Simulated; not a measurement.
# Sm4Se16Ge4K4, a composed functional: a self-consistent calculation at fixed positions

Program: an electronic-structure code (development build), plane waves with its own PAW datasets. The cell is a slab in vacuum. It was generated, and needn't be a real material.

## Input

Lengths are in Å, energies in eV and positions fractional. Keys for the starting density, mixing and convergence are left out.

```yaml
crystal:
  lattice:
    - [6.737646, 0.0, 0.0]
    - [0.061775, 6.896463, 0.0]
    - [0.0, 0.0, 33.2502311]
  atoms:
    - { symbol: Sm, position: [0.873245, 0.313628, 0.48749623] }
    - { symbol: Sm, position: [0.447151, 0.332795, 0.74436268] }
    - { symbol: Sm, position: [0.720457, 0.795738, 0.25563732] }
    - { symbol: Sm, position: [0.279964, 0.830033, 0.51329602] }
    - { symbol: Se, position: [0.406379, 0.041939, 0.29679684] }
    - { symbol: Se, position: [0.983506, 0.068072, 0.55730558] }
    - { symbol: Se, position: [0.188642, 0.543266, 0.44670963] }
    - { symbol: Se, position: [0.744811, 0.58275, 0.70665647] }
    - { symbol: Se, position: [0.444989, 0.518976, 0.30472264] }
    - { symbol: Se, position: [0.003907, 0.547456, 0.55679851] }
    - { symbol: Se, position: [0.132297, 0.038145, 0.44432109] }
    - { symbol: Se, position: [0.710739, 0.044377, 0.69965537] }
    - { symbol: Ge, position: [0.188848, 0.765608, 0.28708827] }
    - { symbol: Ge, position: [0.784325, 0.792479, 0.54646307] }
    - { symbol: Ge, position: [0.364598, 0.272909, 0.45619208] }
    - { symbol: Ge, position: [0.943835, 0.290086, 0.71305094] }
    - { symbol: Se, position: [0.642384, 0.281818, 0.41378219] }
    - { symbol: Se, position: [0.219511, 0.290273, 0.67154213] }
    - { symbol: Se, position: [0.940523, 0.768492, 0.3322959] }
    - { symbol: Se, position: [0.499993, 0.793482, 0.58956987] }
    - { symbol: Se, position: [0.674531, 0.72346, 0.48273012] }
    - { symbol: Se, position: [0.24812, 0.738631, 0.73810067] }
    - { symbol: Se, position: [0.899764, 0.18952, 0.26528429] }
    - { symbol: Se, position: [0.45895, 0.231172, 0.52308389] }
    - { symbol: K, position: [0.52211, 0.809082, 0.38579889] }
    - { symbol: K, position: [0.090624, 0.812187, 0.64898134] }
    - { symbol: K, position: [0.05054, 0.307001, 0.35765612] }
    - { symbol: K, position: [0.636404, 0.304573, 0.61502711] }
kpoints:
  mp_grid: { grid: [3, 3, 1], shift: [0.0, 0.5, 0.0] }
magnetization:
  spin_polarized: false
scf:
  occupations: { method: fermi_dirac }
  lower_state_search: "off"
hamiltonian:
  pseudopotentials: { kind: paw }
  xc: { exchange: { b88: 0.12, pbe: 0.88 }, correlation: pbe }
efield:
  axis: 3
  dipole_correction: true
basis:
  ecutwfc: 420
```

## Result

- Free energy: -143860.5357 eV per cell, -5137.8763 eV per atom (its zero depends on the PAW datasets)
- Energy extrapolated to zero smearing: -143858.8097 eV per cell
- Valence electrons: 412
- k-points at the start of the run: 5
- Spin: not polarised

Electrons near each atom are the smooth valence density's integral over a sphere (radii in Å: Sm 1.40, Se 1.40, Ge 1.40, K 1.40). The spheres may overlap, only waves up to 11 Å⁻¹ are summed, and the values aren't ionic charges.

| Atom | Electrons |
|---|---|
| Sm 1 | 13.64 |
| Sm 2 | 13.62 |
| Sm 3 | 13.61 |
| Sm 4 | 13.65 |
| Se 5 | 14.89 |
| Se 6 | 15.08 |
| Se 7 | 15.18 |
| Se 8 | 14.92 |
| Se 9 | 14.89 |
| Se 10 | 15.13 |
| Se 11 | 15.13 |
| Se 12 | 14.96 |
| Ge 13 | 12.99 |
| Ge 14 | 13.30 |
| Ge 15 | 13.41 |
| Ge 16 | 13.00 |
| Se 17 | 15.05 |
| Se 18 | 15.04 |
| Se 19 | 15.09 |
| Se 20 | 15.01 |
| Se 21 | 15.10 |
| Se 22 | 14.76 |
| Se 23 | 14.75 |
| Se 24 | 15.08 |
| K 25 | 7.80 |
| K 26 | 7.81 |
| K 27 | 7.80 |
| K 28 | 7.82 |

Long-wave Fourier components of the smooth valence density, as its integral over the cell times exp(-iG·r), in electrons:

| h k l | d, Å | Re | Im |
|---|---|---|---|
| 0 0 1 | 33.250 | -246 | 2.36 |
| 0 0 2 | 16.625 | -10.5 | -0.20 |
| 0 0 3 | 11.083 | 29.9 | -1.33 |
| 0 0 4 | 8.313 | 107 | -2.47 |
| 0 1 0 | 6.896 | 1.65 | 1.45 |
| 0 1 1 | 6.753 | 17.4 | -15.5 |
| 0 1 -1 | 6.753 | -20.5 | 20.2 |
| 1 0 0 | 6.737 | 2.33 | -0.92 |
| 0 0 5 | 6.650 | -115 | 5.71 |
| 1 0 1 | 6.603 | -8.40 | 4.33 |
| 1 0 -1 | 6.603 | -0.11 | 3.71 |
| 0 1 2 | 6.370 | 4.56 | -12.2 |
| 0 1 -2 | 6.370 | -1.65 | -0.53 |
| 1 0 2 | 6.244 | 26.0 | -17.5 |

This state isn't known to be the ground state.
